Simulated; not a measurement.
# Br5Cd3S3Sb, PBE: a self-consistent calculation at fixed positions

Program: an electronic-structure code (development build), plane waves with its own PAW datasets. The system is an isolated atom, molecule or cluster in a periodic box.

## Input

Lengths are in Å, energies in eV and positions fractional. Keys for the starting density, mixing and convergence are left out.

```yaml
crystal:
  lattice:
    - [11.821863, 0.0, 0.0]
    - [0.0, 15.539105, 0.0]
    - [0.0, 0.0, 16.870547]
  atoms:
    - { symbol: Br, position: [0.366968295, 0.492374309, 0.453118675] }
    - { symbol: Cd, position: [0.498613869, 0.630490976, 0.480487049] }
    - { symbol: Cd, position: [0.560583789, 0.378174726, 0.436521535] }
    - { symbol: Br, position: [0.692134583, 0.521102559, 0.474361623] }
    - { symbol: Br, position: [0.416802675, 0.234218301, 0.399132393] }
    - { symbol: S, position: [0.537453428, 0.658523004, 0.331377729] }
    - { symbol: Br, position: [0.307865417, 0.730739396, 0.48518159] }
    - { symbol: Br, position: [0.634898909, 0.765781699, 0.525984796] }
    - { symbol: S, position: [0.486628478, 0.587872677, 0.642114079] }
    - { symbol: Sb, position: [0.386903839, 0.435526052, 0.674330997] }
    - { symbol: Cd, position: [0.37806226, 0.666176408, 0.215733535] }
    - { symbol: S, position: [0.532721709, 0.427781492, 0.784266465] }
kpoints:
  mp_grid: { grid: [1, 1, 1], shift: [0.0, 0.0, 0.0] }
magnetization:
  spin_polarized: false
scf:
  occupations: { method: gaussian, width: 0.0141 }
  lower_state_search: "off"
hamiltonian:
  pseudopotentials: { kind: paw }
  xc: pbe
basis:
  ecutwfc: 420
```

## Result

- Free energy: -47867.0901 eV per cell, -3988.9242 eV per atom (its zero depends on the PAW datasets)
- Energy extrapolated to zero smearing: -47867.0818 eV per cell
- Valence electrons: 128
- k-points at the start of the run: 1
- Spin: not polarised

Electrons near each atom are the smooth valence density's integral over a sphere (radii in Å: Br 1.40, Cd 1.40, S 1.32, Sb 1.40). The spheres may overlap, only waves up to 11 Å⁻¹ are summed, and the values aren't ionic charges.

| Atom | Electrons |
|---|---|
| Br 1 | 6.00 |
| Cd 2 | 18.62 |
| Cd 3 | 18.42 |
| Br 4 | 5.96 |
| Br 5 | 5.91 |
| S 6 | 4.95 |
| Br 7 | 5.92 |
| Br 8 | 5.89 |
| S 9 | 4.92 |
| Sb 10 | 12.78 |
| Cd 11 | 18.46 |
| S 12 | 4.96 |

Long-wave Fourier components of the smooth valence density, as its integral over the cell times exp(-iG·r), in electrons:

| h k l | d, Å | Re | Im |
|---|---|---|---|
| 0 0 1 | 16.870 | -78.0 | -17.6 |
| 0 1 0 | 15.539 | -76.8 | 24.7 |
| 1 0 0 | 11.822 | -98.1 | -16.8 |
| 0 1 1 | 11.430 | 63.0 | -7.45 |
| 0 1 -1 | 11.430 | 28.1 | -10.4 |
| 1 0 1 | 9.681 | 54.1 | 10.3 |
| 1 0 -1 | 9.681 | 64.9 | -15.1 |
| 1 1 0 | 9.409 | 69.5 | -7.18 |
| 1 -1 0 | 9.409 | 51.2 | 23.6 |
| 0 0 2 | 8.435 | 22.8 | 11.7 |
| 1 1 1 | 8.217 | -48.1 | -6.44 |
| 1 1 -1 | 8.217 | -19.0 | 20.5 |
| 1 -1 1 | 8.217 | -28.3 | 10.8 |
| 1 -1 -1 | 8.217 | -47.7 | -15.5 |

This state isn't known to be the ground state.
